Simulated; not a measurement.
# MoO2, r2SCAN +U with spin-orbit coupling: a self-consistent calculation at fixed positions

Program: an electronic-structure code (development build), plane waves with its own PAW datasets. The cell is a known structure type with other elements put in, at an estimated volume. It was generated, and needn't be a real material.

## Input

Lengths are in Å, energies in eV and positions fractional. Keys for the starting density, mixing and convergence are left out.

```yaml
crystal:
  lattice:
    - [0.0, 2.561905, 2.561905]
    - [2.561905, 0.0, 2.561905]
    - [2.561905, 2.561905, 0.0]
  atoms:
    - { symbol: Mo, position: [0.0, 0.0, 0.0], spin: 2, spin_axis: [0.81612, 0.10487, -0.56828] }
    - { symbol: O, position: [0.25, 0.25, 0.25] }
    - { symbol: O, position: [0.75, 0.75, 0.75] }
kpoints:
  mp_grid: { grid: [6, 6, 6], shift: [0.0, 0.0, 0.0] }
magnetization:
  noncollinear: true
  spin_orbit: true
scf:
  occupations: { method: gaussian, width: 0.1208 }
hamiltonian:
  pseudopotentials: { kind: paw_fr }
  xc: r2scan
  hubbard:
    projectors: all-electron-ortho-atomic
    sites: [{ species: Mo, l: d, u_eff: 0.99 }]
basis:
  ecutwfc: 500
```

## Result

- Free energy: -6098.5911 eV per cell, -2032.8637 eV per atom (its zero depends on the PAW datasets)
- Energy extrapolated to zero smearing: -6098.5911 eV per cell
- Valence electrons: 26
- k-points at the start of the run: 112
- Spin: spinor wavefunctions
- Total spin moment of the cell: about (1.6, 0.2, -1.1) μB

Electrons near each atom are the smooth valence density's integral over a sphere (radii in Å: Mo 1.40, O 0.95). The spheres may overlap, only waves up to 11 Å⁻¹ are summed, and the values aren't ionic charges. The spin moments are the program's own, under a smooth weight round each atom that overlaps its neighbours', so an atom can show some of a neighbour's spin and they needn't add up to the total.

| Atom | Electrons | Spin moment (x, y, z), μB |
|---|---|---|
| Mo 1 | 12.32 | 1.23, 0.16, -0.86 |
| O 2 | 5.71 | 0.16, 0.02, -0.11 |
| O 3 | 5.71 | 0.16, 0.02, -0.11 |

Eigenvalues of the Hubbard occupation matrices (spin and orbital together):

- Mo 1 4d: 0.10 0.10 0.28 0.28 0.28 0.35 0.35 0.35 0.98 0.98

Long-wave Fourier components of the smooth valence density, as the integral over the cell of the density times exp(-iG·r), in electrons:

| h k l | d, Å | Re | Im |
|---|---|---|---|
| 0 0 1 | 2.958 | 7.44 | 0.00 |
| 0 1 0 | 2.958 | 7.44 | 0.00 |
| 1 0 0 | 2.958 | 7.44 | 0.00 |
| 1 1 1 | 2.958 | 7.44 | 0.00 |
| 0 1 1 | 2.562 | -1.66 | 0.00 |
| 1 0 1 | 2.562 | -1.66 | 0.00 |
| 1 1 0 | 2.562 | -1.66 | 0.00 |
| 0 1 -1 | 1.812 | 8.80 | 0.00 |
| 1 0 -1 | 1.812 | 8.80 | 0.00 |
| 1 1 2 | 1.812 | 8.80 | 0.00 |
| 1 2 1 | 1.812 | 8.80 | 0.00 |
| 1 -1 0 | 1.812 | 8.80 | 0.00 |
| 2 1 1 | 1.812 | 8.80 | 0.00 |
| 0 1 2 | 1.545 | 2.43 | 0.00 |

This state isn't known to be the ground state.
